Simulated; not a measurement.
# F4Cl4Sn4, r2SCAN: a self-consistent calculation at fixed positions

Program: an electronic-structure code (development build), plane waves with its own PAW datasets. The cell is a slab in vacuum. It was generated, and needn't be a real material.

## Input

Lengths are in Å, energies in eV and positions fractional. Keys for the starting density, mixing and convergence are left out.

```yaml
crystal:
  lattice:
    - [4.137497, 0.0, 0.0]
    - [0.001383, -6.024993, 0.0]
    - [0.0, 0.0, 18.951753]
  atoms:
    - { symbol: F, position: [0.256134, 0.385319, 0.14823] }
    - { symbol: F, position: [0.784443, 0.104598, 0.416533] }
    - { symbol: F, position: [0.30632, 0.881178, 0.399654] }
    - { symbol: F, position: [0.781867, 0.605347, 0.12792] }
    - { symbol: Cl, position: [0.30994, 0.401356, 0.340537] }
    - { symbol: Cl, position: [0.753907, 0.09196, 0.053955] }
    - { symbol: Cl, position: [0.277427, 0.892956, 0.21368] }
    - { symbol: Cl, position: [0.823623, 0.590993, 0.490841] }
    - { symbol: Sn, position: [0.305151, 0.19757, 0.453071] }
    - { symbol: Sn, position: [0.754891, 0.298999, 0.186637] }
    - { symbol: Sn, position: [0.240537, 0.716834, 0.088434] }
    - { symbol: Sn, position: [0.777831, 0.763065, 0.357658] }
kpoints:
  mp_grid: { grid: [4, 3, 1], shift: [0.0, 0.0, 0.0] }
magnetization:
  spin_polarized: false
scf:
  occupations: { method: fermi_dirac }
  lower_state_search: "off"
hamiltonian:
  pseudopotentials: { kind: paw }
  xc: r2scan
basis:
  ecutwfc: 500
```

## Result

- Free energy: -31736.7424 eV per cell, -2644.7285 eV per atom (its zero depends on the PAW datasets)
- Energy extrapolated to zero smearing: -31736.7424 eV per cell
- Valence electrons: 112
- k-points at the start of the run: 7
- Spin: not polarised

Electrons near each atom are the smooth valence density's integral over a sphere (radii in Å: F 0.96, Cl 1.28, Sn 1.40). The spheres may overlap, only waves up to 11 Å⁻¹ are summed, and the values aren't ionic charges.

| Atom | Electrons |
|---|---|
| F 1 | 6.76 |
| F 2 | 6.76 |
| F 3 | 6.76 |
| F 4 | 6.78 |
| Cl 5 | 6.27 |
| Cl 6 | 6.17 |
| Cl 7 | 6.21 |
| Cl 8 | 6.17 |
| Sn 9 | 12.09 |
| Sn 10 | 11.98 |
| Sn 11 | 11.98 |
| Sn 12 | 11.93 |

Long-wave Fourier components of the smooth valence density, as the integral over the cell of the density times exp(-iG·r), in electrons:

| h k l | d, Å | Re | Im |
|---|---|---|---|
| 0 0 1 | 18.952 | -9.98 | -67.9 |
| 0 0 2 | 9.476 | 11.0 | -2.29 |
| 0 0 3 | 6.317 | -18.8 | -43.8 |
| 0 1 0 | 6.025 | -1.48 | 1.24 |
| 0 1 1 | 5.742 | -7.73 | 8.10 |
| 0 1 -1 | 5.742 | -10.7 | 2.00 |
| 0 1 2 | 5.084 | 5.19 | 16.8 |
| 0 1 -2 | 5.084 | 8.03 | -16.0 |
| 0 0 4 | 4.738 | -25.9 | 16.8 |
| 0 1 3 | 4.360 | 18.4 | 11.1 |
| 0 1 -3 | 4.360 | 3.92 | 22.4 |
| 1 0 0 | 4.138 | -0.91 | 0.47 |
| 1 0 1 | 4.042 | 4.05 | 0.85 |
| 1 0 -1 | 4.042 | 1.39 | -1.25 |

This state isn't known to be the ground state.
